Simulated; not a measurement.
# P2Cu3Pr3, PBE: a self-consistent calculation at fixed positions

Program: an electronic-structure code (development build), plane waves with its own PAW datasets. The cell is a known structure type with other elements put in, then strained and with its atoms displaced. It was generated, and needn't be a real material.

## Input

Lengths are in Å, energies in eV and positions fractional. Keys for the starting density, mixing and convergence are left out.

```yaml
crystal:
  lattice:
    - [2.671015, 4.751225, 0.050195]
    - [-2.635909, 4.730956, -0.009856]
    - [0.058043, -3.133677, 6.316891]
  atoms:
    - { symbol: P, position: [0.755554, 0.737186, 0.252424] }
    - { symbol: P, position: [0.25311, 0.249131, 0.746887] }
    - { symbol: Cu, position: [0.517845, 0.489325, 0.99778], spin: 1.0 }
    - { symbol: Cu, position: [0.998052, 0.489189, 0.017383], spin: 1.0 }
    - { symbol: Cu, position: [0.504443, 0.008374, 0.992684], spin: 1.0 }
    - { symbol: Pr, position: [0.541914, 0.49862, 0.513231], spin: 2.0 }
    - { symbol: Pr, position: [0.096803, 0.030454, 0.272758], spin: 2.0 }
    - { symbol: Pr, position: [0.907863, 0.967496, 0.72943], spin: 2.0 }
kpoints:
  mp_grid: { grid: [4, 4, 3], shift: [0.0, 0.0, 0.0] }
magnetization:
  spin_polarized: true
scf:
  occupations: { method: tetrahedron }
hamiltonian:
  pseudopotentials: { kind: paw }
  xc: pbe
basis:
  ecutwfc: 420
```

## Result

- Free energy: -42194.3612 eV per cell, -5274.2951 eV per atom (its zero depends on the PAW datasets)
- Valence electrons: 106
- k-points at the start of the run: 26
- Spin: collinear
- Total spin moment of the cell: about 8.4 μB

Electrons near each atom are the smooth valence density's integral over a sphere (radii in Å: P 1.39, Cu 1.40, Pr 1.40). The spheres may overlap, only waves up to 11 Å⁻¹ are summed, and the values aren't ionic charges. The spin moments are the program's own, from other spheres that don't overlap.

| Atom | Electrons | Spin moment, μB |
|---|---|---|
| P 1 | 4.94 | -0.02 |
| P 2 | 4.82 | -0.02 |
| Cu 3 | 18.89 | 0.01 |
| Cu 4 | 19.00 | 0.01 |
| Cu 5 | 18.85 | 0.01 |
| Pr 6 | 10.53 | 2.57 |
| Pr 7 | 10.55 | 2.29 |
| Pr 8 | 10.57 | 2.27 |

Long-wave Fourier components of the smooth valence density, as its integral over the cell times exp(-iG·r), in electrons:

| h k l | d, Å | Re | Im |
|---|---|---|---|
| 0 0 1 | 6.329 | 39.7 | 0.02 |
| 1 1 -1 | 4.591 | -14.1 | -0.55 |
| 1 0 0 | 4.537 | -10.5 | 4.63 |
| 0 1 0 | 4.469 | -8.50 | -3.13 |
| 1 1 0 | 4.256 | -2.83 | -3.04 |
| 0 1 -1 | 4.176 | -13.2 | -4.87 |
| 1 0 -1 | 4.134 | -7.19 | 3.92 |
| 1 0 1 | 3.360 | -13.4 | -2.41 |
| 1 1 -2 | 3.340 | -14.8 | -3.58 |
| 0 1 1 | 3.284 | -8.61 | -0.96 |
| 0 0 2 | 3.164 | 34.7 | -2.31 |
| 1 1 1 | 2.976 | -28.6 | 2.48 |
| 0 1 -2 | 2.955 | -30.0 | -7.94 |
| 1 0 -2 | 2.906 | -29.9 | 7.57 |

This state isn't known to be the ground state. An open f shell has many self-consistent states, and a run often ends in a higher one.
